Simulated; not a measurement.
# Au6Pr2, PBE +U: a self-consistent calculation at fixed positions

Program: an electronic-structure code (development build), plane waves with its own PAW datasets. The cell is a known structure type with other elements put in, at an estimated volume. It was generated, and needn't be a real material.

## Input

Lengths are in Å, energies in eV and positions fractional. Keys for the starting density, mixing and convergence are left out.

```yaml
crystal:
  lattice:
    - [6.23021001, 0.0, 0.0]
    - [0.0, 5.23626959, 0.0]
    - [0.0, 0.0, 5.09368793]
  atoms:
    - { symbol: Au, position: [0.0, 0.5, 0.345] }
    - { symbol: Au, position: [0.5, 0.0, 0.655] }
    - { symbol: Au, position: [0.25, 0.0, 0.155] }
    - { symbol: Au, position: [0.75, 0.0, 0.155] }
    - { symbol: Au, position: [0.75, 0.5, 0.845] }
    - { symbol: Au, position: [0.25, 0.5, 0.845] }
    - { symbol: Pr, position: [0.0, 0.0, 0.655] }
    - { symbol: Pr, position: [0.5, 0.5, 0.345] }
kpoints:
  mp_grid: { grid: [3, 4, 4], shift: [0.0, 0.5, 0.5] }
magnetization:
  spin_polarized: true
scf:
  occupations: { method: fermi_dirac, width: 0.052 }
hamiltonian:
  pseudopotentials: { kind: paw }
  xc: pbe
  hubbard:
    projectors: all-electron-ortho-atomic
    sites: [{ species: Pr, l: f, u: 4.37, j: 0.55 }]
basis:
  ecutwfc: 420
```

## Result

- Free energy: -92769.3501 eV per cell, -11596.1688 eV per atom (its zero depends on the PAW datasets)
- Energy extrapolated to zero smearing: -92769.3366 eV per cell
- Valence electrons: 140
- k-points at the start of the run: 24 (the crystal's symmetry wasn't imposed)
- Spin: collinear
- Total spin moment of the cell: about 4.2 μB

Electrons near each atom are the smooth valence density's integral over a sphere (radii in Å: Au 1.40, Pr 1.40). The spheres may overlap, only waves up to 11 Å⁻¹ are summed, and the values aren't ionic charges. The spin moments are the program's own, from other spheres that don't overlap.

| Atom | Electrons | Spin moment, μB |
|---|---|---|
| Au 1 | 17.85 | 0.00 |
| Au 2 | 17.85 | 0.00 |
| Au 3 | 17.86 | 0.00 |
| Au 4 | 17.86 | 0.00 |
| Au 5 | 17.86 | 0.00 |
| Au 6 | 17.86 | 0.00 |
| Pr 7 | 10.45 | 1.99 |
| Pr 8 | 10.45 | 1.99 |

Long-wave Fourier components of the smooth valence density, as its integral over the cell times exp(-iG·r), in electrons:

| h k l | d, Å | Re | Im |
|---|---|---|---|
| 0 0 1 | 5.094 | 7.38 | 0.00 |
| 1 1 0 | 4.008 | -13.1 | 0.00 |
| 1 -1 0 | 4.008 | -13.1 | 0.00 |
| 1 0 1 | 3.943 | 0.00 | -10.9 |
| 1 0 -1 | 3.943 | 0.00 | 10.9 |
| 0 1 1 | 3.651 | 0.00 | -10.9 |
| 0 1 -1 | 3.651 | 0.00 | 10.9 |
| 1 1 1 | 3.150 | 7.10 | 0.00 |
| 1 1 -1 | 3.150 | 7.10 | 0.00 |
| 1 -1 1 | 3.150 | 7.10 | 0.00 |
| 1 -1 -1 | 3.150 | 7.10 | 0.00 |
| 2 0 0 | 3.115 | -12.4 | 0.00 |
| 2 0 1 | 2.658 | -40.2 | 0.00 |
| 2 0 -1 | 2.658 | -40.2 | 0.00 |

This state isn't known to be the ground state. An open f shell has many self-consistent states, and a run often ends in a higher one.
